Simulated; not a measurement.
# O4Fe2Rb2, LDA with spin-orbit coupling: a self-consistent calculation at fixed positions

Program: an electronic-structure code (development build), plane waves with its own PAW datasets. The cell is a known structure type with other elements put in, at an estimated volume. It was generated, and needn't be a real material.

## Input

Lengths are in Å, energies in eV and positions fractional. Keys for the starting density, mixing and convergence are left out.

```yaml
crystal:
  lattice:
    - [0.0, 3.933174, 3.933174]
    - [3.933174, 0.0, 3.933174]
    - [3.933174, 3.933174, 0.0]
  atoms:
    - { symbol: O, position: [0.125, 0.125, 0.125] }
    - { symbol: O, position: [0.625, 0.125, 0.125] }
    - { symbol: O, position: [0.125, 0.125, 0.625] }
    - { symbol: O, position: [0.125, 0.625, 0.125] }
    - { symbol: Fe, position: [0.0, 0.0, 0.0], spin: 4, spin_axis: [0.53452, 0.80178, 0.26726] }
    - { symbol: Fe, position: [0.25, 0.25, 0.25], spin: 4, spin_axis: [-0.8165, -0.40825, 0.40825] }
    - { symbol: Rb, position: [0.5, 0.5, 0.5] }
    - { symbol: Rb, position: [0.75, 0.75, 0.75] }
kpoints:
  mp_grid: { grid: [4, 4, 4], shift: [0.0, 0.0, 0.0] }
magnetization:
  noncollinear: true
  spin_orbit: true
scf:
  occupations: { method: fermi_dirac }
hamiltonian:
  pseudopotentials: { kind: paw_fr }
  xc: lda
basis:
  ecutwfc: 420
```

## Result

- Free energy: -17404.4084 eV per cell, -2175.5511 eV per atom (its zero depends on the PAW datasets)
- Energy extrapolated to zero smearing: -17404.4062 eV per cell
- Valence electrons: 74
- k-points at the start of the run: 64
- Spin: spinor wavefunctions
- Total spin moment of the cell: about (0.0, 0.0, 0.0) μB

Electrons near each atom are the smooth valence density's integral over a sphere (radii in Å: O 0.95, Fe 1.40, Rb 1.40). The spheres may overlap, only waves up to 11 Å⁻¹ are summed, and the values aren't ionic charges. The spin moments are the program's own, under a smooth weight round each atom that overlaps its neighbours', so an atom can show some of a neighbour's spin and they needn't add up to the total.

| Atom | Electrons | Spin moment (x, y, z), μB |
|---|---|---|
| O 1 | 5.82 | 0.00, 0.00, 0.00 |
| O 2 | 5.82 | 0.00, 0.00, 0.00 |
| O 3 | 5.82 | 0.00, 0.00, 0.00 |
| O 4 | 5.82 | 0.00, 0.00, 0.00 |
| Fe 5 | 18.39 | 1.91, 1.71, -0.20 |
| Fe 6 | 18.39 | -1.91, -1.71, 0.20 |
| Rb 7 | 7.45 | 0.00, 0.00, 0.00 |
| Rb 8 | 7.45 | 0.00, 0.00, 0.00 |

Long-wave Fourier components of the smooth valence density, as its integral over the cell times exp(-iG·r), in electrons:

| h k l | d, Å | Re | Im |
|---|---|---|---|
| 0 1 0 | 4.542 | 15.0 | -15.0 |
| 1 0 0 | 4.542 | 15.0 | -15.0 |
| 1 1 1 | 4.542 | 15.0 | 15.0 |
| 0 0 1 | 4.542 | 15.0 | -15.0 |
| 0 1 -1 | 2.781 | 29.0 | 0.00 |
| 1 0 -1 | 2.781 | 29.0 | 0.00 |
| 1 2 1 | 2.781 | 29.0 | 0.00 |
| 1 -1 0 | 2.781 | 29.0 | 0.00 |
| 2 1 1 | 2.781 | 29.0 | 0.00 |
| 1 1 2 | 2.781 | 29.0 | 0.00 |
| 0 2 1 | 2.372 | 1.63 | 1.63 |
| 1 1 -1 | 2.372 | 1.63 | -1.63 |
| 1 2 0 | 2.372 | 1.63 | 1.63 |
| 1 -1 1 | 2.372 | 1.63 | -1.63 |

This state isn't known to be the ground state.
